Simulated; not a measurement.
# NCd, r2SCAN: a self-consistent calculation at fixed positions

Program: an electronic-structure code (development build), plane waves with its own PAW datasets. The cell is a known structure type with other elements put in, then strained and with its atoms displaced. It was generated, and needn't be a real material.

## Input

Lengths are in Å, energies in eV and positions fractional. Keys for the starting density, mixing and convergence are left out.

```yaml
crystal:
  lattice:
    - [3.188206, 0.036839, 0.008213]
    - [0.036839, 3.155615, -0.106204]
    - [0.008213, -0.106204, 3.367151]
  atoms:
    - { symbol: "N", position: [0.471302, 0.52619, 0.465764] }
    - { symbol: Cd, position: [0.980205, 0.042178, 0.974074] }
kpoints:
  mp_grid: { grid: [6, 6, 5], shift: [0.5, 0.5, 0.0] }
magnetization:
  spin_polarized: false
scf:
  occupations: { method: fermi_dirac, width: 0.1247 }
  lower_state_search: "off"
hamiltonian:
  pseudopotentials: { kind: paw }
  xc: r2scan
basis:
  ecutwfc: 500
```

## Result

- Free energy: -8649.6944 eV per cell, -4324.8472 eV per atom (its zero depends on the PAW datasets)
- Energy extrapolated to zero smearing: -8649.6427 eV per cell
- Valence electrons: 25
- k-points at the start of the run: 90
- Spin: not polarised

Electrons near each atom are the smooth valence density's integral over a sphere (radii in Å: N 1.02, Cd 1.40). The spheres may overlap, only waves up to 11 Å⁻¹ are summed, and the values aren't ionic charges.

| Atom | Electrons |
|---|---|
| N 1 | 4.33 |
| Cd 2 | 18.43 |

Long-wave Fourier components of the smooth valence density, as its integral over the cell times exp(-iG·r), in electrons:

| h k l | d, Å | Re | Im |
|---|---|---|---|
| 0 0 1 | 3.362 | 10.6 | 1.55 |
| 1 0 0 | 3.188 | 10.4 | 1.10 |
| 0 1 0 | 3.150 | 9.91 | -3.06 |
| 0 1 -1 | 2.377 | 12.6 | -5.59 |
| 1 0 1 | 2.320 | 12.8 | 4.04 |
| 1 0 -1 | 2.306 | 13.3 | -0.50 |
| 1 1 0 | 2.267 | 13.0 | -1.46 |
| 0 1 1 | 2.227 | 12.7 | -0.96 |
| 1 -1 0 | 2.215 | 11.8 | 4.74 |
| 1 1 -1 | 1.918 | 6.75 | -2.30 |
| 1 -1 1 | 1.893 | 5.98 | 3.67 |
| 1 1 1 | 1.844 | 6.85 | -0.17 |
| 1 -1 -1 | 1.808 | 6.47 | 1.64 |
| 0 0 2 | 1.681 | 8.05 | 2.86 |

This state isn't known to be the ground state.
